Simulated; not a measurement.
# Tb2Si4Ag4, r2SCAN: a self-consistent calculation at fixed positions

Program: an electronic-structure code (development build), plane waves with its own PAW datasets. The cell matches entry 1509718 of the Crystallography Open Database, at 1.048 times its volume per atom.

## Input

Lengths are in Å, energies in eV and positions fractional. Keys for the starting density, mixing and convergence are left out.

```yaml
crystal:
  lattice:
    - [-2.09750347, 2.09750347, 5.44574839]
    - [2.09750347, -2.09750347, 5.44574839]
    - [4.19500694, 4.19500694, -10.89149677]
  atoms:
    - { symbol: Tb, position: [0.0, 0.0, 0.0], spin: 6.0 }
    - { symbol: Tb, position: [0.0, 0.0, 0.5], spin: 6.0 }
    - { symbol: Si, position: [0.3963, 0.3963, 0.0] }
    - { symbol: Si, position: [0.3963, 0.3963, 0.5] }
    - { symbol: Si, position: [0.6037, 0.6037, 0.0] }
    - { symbol: Si, position: [0.6037, 0.6037, 0.5] }
    - { symbol: Ag, position: [0.75, 0.25, 0.25] }
    - { symbol: Ag, position: [0.75, 0.25, 0.75] }
    - { symbol: Ag, position: [0.25, 0.75, 0.25] }
    - { symbol: Ag, position: [0.25, 0.75, 0.75] }
kpoints:
  mp_grid: { grid: [5, 5, 3], shift: [0.0, 0.0, 0.0] }
magnetization:
  spin_polarized: true
scf:
  occupations: { method: fermi_dirac }
hamiltonian:
  pseudopotentials: { kind: paw }
  xc: r2scan
basis:
  ecutwfc: 500
```

## Result

- Free energy: -52890.0057 eV per cell, -5289.0006 eV per atom (its zero depends on the PAW datasets)
- Energy extrapolated to zero smearing: -52889.9440 eV per cell
- Valence electrons: 130
- k-points at the start of the run: 24
- Spin: collinear
- Total spin moment of the cell: about 11.9 μB

Electrons near each atom are the smooth valence density's integral over a sphere (radii in Å: Tb 1.40, Si 1.40, Ag 1.40). The spheres may overlap, only waves up to 11 Å⁻¹ are summed, and the values aren't ionic charges. The spin moments are the program's own, from other spheres that don't overlap.

| Atom | Electrons | Spin moment, μB |
|---|---|---|
| Tb 1 | 16.63 | 5.94 |
| Tb 2 | 16.63 | 5.94 |
| Si 3 | 3.50 | -0.02 |
| Si 4 | 3.50 | -0.02 |
| Si 5 | 3.50 | -0.02 |
| Si 6 | 3.50 | -0.02 |
| Ag 7 | 18.22 | -0.01 |
| Ag 8 | 18.22 | -0.01 |
| Ag 9 | 18.22 | -0.01 |
| Ag 10 | 18.22 | -0.01 |

Long-wave Fourier components of the smooth valence density, as its integral over the cell times exp(-iG·r), in electrons:

| h k l | d, Å | Re | Im |
|---|---|---|---|
| 1 1 -2 | 5.446 | -31.8 | 0.00 |
| 0 1 0 | 3.915 | 21.1 | 0.00 |
| 1 0 0 | 3.915 | 21.1 | 0.00 |
| 0 1 -2 | 3.915 | 21.1 | 0.00 |
| 1 0 -2 | 3.915 | 21.1 | 0.00 |
| 0 0 2 | 2.966 | -23.4 | 0.00 |
| 1 -1 0 | 2.966 | -23.4 | 0.00 |
| 1 2 -2 | 2.745 | 22.5 | 0.00 |
| 2 1 -2 | 2.745 | 22.5 | 0.00 |
| 1 2 -4 | 2.745 | 22.5 | 0.00 |
| 2 1 -4 | 2.745 | 22.5 | 0.00 |
| 2 2 -4 | 2.723 | 65.3 | 0.00 |
| 1 1 0 | 2.605 | 66.1 | 0.00 |
| 0 2 -2 | 2.605 | 66.1 | 0.00 |

This state isn't known to be the ground state. An open f shell has many self-consistent states, and a run often ends in a higher one.
